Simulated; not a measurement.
# K2NaAlTe5, r2SCAN: a self-consistent calculation at fixed positions

Program: an electronic-structure code (development build), plane waves with its own PAW datasets. The cell is a crystal's, with a point defect. It was generated, and needn't be a real material.

## Input

Lengths are in Å, energies in eV and positions fractional. Keys for the starting density, mixing and convergence are left out.

```yaml
crystal:
  lattice:
    - [0.033678, 4.981047, 5.011348]
    - [4.680877, 0.014174, 5.030852]
    - [4.705244, 5.024918, -0.010193]
  atoms:
    - { symbol: K, position: [0.242036, 0.23341, 0.269076] }
    - { symbol: K, position: [0.749696, 0.753313, 0.737146] }
    - { symbol: Na, position: [0.488482, 0.504624, 0.522815] }
    - { symbol: Al, position: [0.021209, 0.992885, 0.009149] }
    - { symbol: Te, position: [0.222396, 0.779401, 0.221007] }
    - { symbol: Te, position: [0.210609, 0.787768, 0.776301] }
    - { symbol: Te, position: [0.772626, 0.244339, 0.772289] }
    - { symbol: Te, position: [0.189488, 0.240223, 0.784303] }
    - { symbol: Te, position: [0.783118, 0.796424, 0.218059] }
kpoints:
  mp_grid: { grid: [3, 3, 3], shift: [0.0, 0.0, 0.5] }
magnetization:
  spin_polarized: false
scf:
  occupations: { method: fermi_dirac }
  lower_state_search: "off"
hamiltonian:
  pseudopotentials: { kind: paw }
  xc: r2scan
basis:
  ecutwfc: 500
```

## Result

- Free energy: -40081.3181 eV per cell, -4453.4798 eV per atom (its zero depends on the PAW datasets)
- Energy extrapolated to zero smearing: -40081.2393 eV per cell
- Valence electrons: 110
- k-points at the start of the run: 14
- Spin: not polarised

Electrons near each atom are the smooth valence density's integral over a sphere (radii in Å: K 1.40, Na 1.40, Al 1.40, Te 1.40). The spheres may overlap, only waves up to 11 Å⁻¹ are summed, and the values aren't ionic charges.

| Atom | Electrons |
|---|---|
| K 1 | 7.89 |
| K 2 | 7.90 |
| Na 3 | 8.63 |
| Al 4 | 4.67 |
| Te 5 | 14.56 |
| Te 6 | 14.54 |
| Te 7 | 14.33 |
| Te 8 | 14.50 |
| Te 9 | 14.43 |

Long-wave Fourier components of the smooth valence density, as its integral over the cell times exp(-iG·r), in electrons:

| h k l | d, Å | Re | Im |
|---|---|---|---|
| 0 0 1 | 5.678 | 4.65 | 14.5 |
| 1 1 1 | 5.664 | 8.80 | 13.4 |
| 0 1 0 | 5.639 | 5.64 | 12.8 |
| 1 0 0 | 5.611 | 9.56 | -13.3 |
| 1 1 0 | 5.026 | 11.3 | -1.48 |
| 1 0 1 | 4.996 | 9.43 | 1.19 |
| 0 1 1 | 4.676 | 34.3 | -1.22 |
| 0 1 -1 | 3.554 | -10.6 | 4.99 |
| 2 1 1 | 3.533 | -8.29 | 0.88 |
| 1 1 2 | 3.434 | 10.3 | 1.09 |
| 1 2 1 | 3.427 | 11.3 | 4.54 |
| 1 0 -1 | 3.420 | 11.9 | -4.09 |
| 1 -1 0 | 3.393 | 9.98 | -2.19 |
| 1 1 -1 | 3.015 | -12.1 | -10.4 |

This state isn't known to be the ground state.
